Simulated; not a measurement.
# Nb4Ir4Hg4, PBE: a self-consistent calculation at fixed positions

Program: an electronic-structure code (development build), plane waves with its own PAW datasets. The cell is a known structure type with other elements put in, then strained and with its atoms displaced. It was generated, and needn't be a real material.

## Input

Lengths are in Å, energies in eV and positions fractional. Keys for the starting density, mixing and convergence are left out.

```yaml
crystal:
  lattice:
    - [6.709358, 0.017072, 0.011723]
    - [0.010294, 4.049018, 0.026467]
    - [0.01346, 0.050398, 7.693337]
  atoms:
    - { symbol: Nb, position: [0.94666, 0.222175, 0.684468] }
    - { symbol: Nb, position: [0.512961, 0.724488, 0.178743] }
    - { symbol: Nb, position: [0.506016, 0.297805, 0.782165] }
    - { symbol: Nb, position: [0.048537, 0.771509, 0.347457] }
    - { symbol: Ir, position: [0.370767, 0.205938, 0.429502] }
    - { symbol: Ir, position: [0.157263, 0.761902, 0.969611] }
    - { symbol: Ir, position: [0.87021, 0.256861, 0.079832] }
    - { symbol: Ir, position: [0.645274, 0.729089, 0.554287] }
    - { symbol: Hg, position: [0.739382, 0.206303, 0.366603] }
    - { symbol: Hg, position: [0.747308, 0.732871, 0.876142] }
    - { symbol: Hg, position: [0.195126, 0.270472, 0.142202] }
    - { symbol: Hg, position: [0.318157, 0.74566, 0.632779] }
kpoints:
  mp_grid: { grid: [3, 5, 3], shift: [0.5, 0.5, 0.5] }
magnetization:
  spin_polarized: false
scf:
  occupations: { method: cold, width: 0.2782 }
  lower_state_search: "off"
hamiltonian:
  pseudopotentials: { kind: paw }
  xc: pbe
basis:
  ecutwfc: 420
```

## Result

- Free energy: -121191.5950 eV per cell, -10099.2996 eV per atom (its zero depends on the PAW datasets)
- Energy extrapolated to zero smearing: -121191.5908 eV per cell
- Valence electrons: 200
- k-points at the start of the run: 23
- Spin: not polarised

Electrons near each atom are the smooth valence density's integral over a sphere (radii in Å: Nb 1.40, Ir 1.40, Hg 1.40). The spheres may overlap, only waves up to 11 Å⁻¹ are summed, and the values aren't ionic charges.

| Atom | Electrons |
|---|---|
| Nb 1 | 11.07 |
| Nb 2 | 11.11 |
| Nb 3 | 11.46 |
| Nb 4 | 11.21 |
| Ir 5 | 16.28 |
| Ir 6 | 16.10 |
| Ir 7 | 16.40 |
| Ir 8 | 16.50 |
| Hg 9 | 19.36 |
| Hg 10 | 19.16 |
| Hg 11 | 19.63 |
| Hg 12 | 19.42 |

Long-wave Fourier components of the smooth valence density, as its integral over the cell times exp(-iG·r), in electrons:

| h k l | d, Å | Re | Im |
|---|---|---|---|
| 0 0 1 | 7.693 | -3.78 | -5.42 |
| 1 0 0 | 6.709 | -4.94 | 3.68 |
| 1 0 1 | 5.065 | 19.2 | -12.6 |
| 1 0 -1 | 5.048 | 32.1 | 8.93 |
| 0 1 0 | 4.049 | 1.01 | 1.28 |
| 0 0 2 | 3.846 | 7.16 | -5.18 |
| 0 1 1 | 3.602 | -37.4 | -3.31 |
| 0 1 -1 | 3.564 | 21.7 | 6.87 |
| 1 1 0 | 3.474 | 8.83 | -11.0 |
| 1 -1 0 | 3.459 | -0.49 | 10.5 |
| 2 0 0 | 3.355 | -27.8 | -0.84 |
| 1 0 2 | 3.342 | -21.7 | -2.69 |
| 1 0 -2 | 3.332 | 29.2 | -0.11 |
| 1 1 1 | 3.182 | -1.11 | -1.42 |

This state isn't known to be the ground state.
